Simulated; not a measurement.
# Mg8Ca4, a composed functional: a self-consistent calculation at fixed positions

Program: an electronic-structure code (development build), plane waves with its own PAW datasets. The cell is a known structure type with other elements put in, at an estimated volume, with no exact symmetry. It was generated, and needn't be a real material.

## Input

Lengths are in Å, energies in eV and positions fractional. Keys for the starting density, mixing and convergence are left out.

```yaml
crystal:
  lattice:
    - [3.14868591, 5.34063544, 0.00187216]
    - [-3.07841346, 5.30006396, 0.08038013]
    - [-0.1273589, 0.0770362, 10.22033276]
  atoms:
    - { symbol: Mg, position: [0.034624, 0.014196, 0.040694] }
    - { symbol: Mg, position: [0.036015, 0.011692, 0.522893] }
    - { symbol: Mg, position: [0.879664, 0.808132, 0.306701] }
    - { symbol: Mg, position: [0.167313, 0.66001, 0.746489] }
    - { symbol: Mg, position: [0.330099, 0.881695, 0.200653] }
    - { symbol: Mg, position: [0.080014, 0.214865, 0.77969] }
    - { symbol: Mg, position: [0.756622, 0.398929, 0.233241] }
    - { symbol: Mg, position: [0.65691, 0.180066, 0.807346] }
    - { symbol: Ca, position: [0.418815, 0.311594, 0.071192] }
    - { symbol: Ca, position: [0.717035, 0.593236, 0.609868] }
    - { symbol: Ca, position: [0.342798, 0.391255, 0.465227] }
    - { symbol: Ca, position: [0.680216, 0.662935, 0.956962] }
kpoints:
  mp_grid: { grid: [4, 4, 2], shift: [0.0, 0.0, 0.0] }
magnetization:
  spin_polarized: false
scf:
  occupations: { method: cold, width: 0.0268 }
  lower_state_search: "off"
hamiltonian:
  pseudopotentials: { kind: paw }
  xc: { exchange: { rpw86: 0.3, b88: 0.7 }, correlation: lyp }
basis:
  ecutwfc: 420
```

## Result

- Free energy: -22738.3229 eV per cell, -1894.8602 eV per atom (its zero depends on the PAW datasets)
- Energy extrapolated to zero smearing: -22738.3220 eV per cell
- Valence electrons: 120
- k-points at the start of the run: 20
- Spin: not polarised

Electrons near each atom are the smooth valence density's integral over a sphere (radii in Å: Mg 1.40, Ca 1.40). The spheres may overlap, only waves up to 11 Å⁻¹ are summed, and the values aren't ionic charges.

| Atom | Electrons |
|---|---|
| Mg 1 | 9.06 |
| Mg 2 | 8.90 |
| Mg 3 | 8.87 |
| Mg 4 | 8.92 |
| Mg 5 | 9.05 |
| Mg 6 | 9.00 |
| Mg 7 | 8.96 |
| Mg 8 | 8.97 |
| Ca 9 | 8.47 |
| Ca 10 | 8.45 |
| Ca 11 | 8.39 |
| Ca 12 | 8.46 |

Long-wave Fourier components of the smooth valence density, as its integral over the cell times exp(-iG·r), in electrons:

| h k l | d, Å | Re | Im |
|---|---|---|---|
| 0 0 1 | 10.217 | 6.46 | 1.66 |
| 1 0 0 | 5.405 | 10.4 | 3.24 |
| 0 1 0 | 5.342 | 0.89 | -2.78 |
| 1 1 0 | 5.319 | 17.5 | -4.34 |
| 0 0 2 | 5.109 | -9.23 | -5.87 |
| 1 0 -1 | 4.805 | -9.69 | -3.61 |
| 0 1 1 | 4.792 | 13.5 | -9.63 |
| 1 0 1 | 4.750 | -5.91 | 8.28 |
| 1 1 1 | 4.749 | -1.93 | -7.46 |
| 1 1 -1 | 4.689 | 4.18 | -5.30 |
| 0 1 -1 | 4.678 | -1.68 | 0.08 |
| 0 1 2 | 3.748 | 5.96 | -2.49 |
| 1 0 -2 | 3.739 | 3.35 | -6.82 |
| 1 1 2 | 3.713 | -13.7 | -5.20 |

This state isn't known to be the ground state.
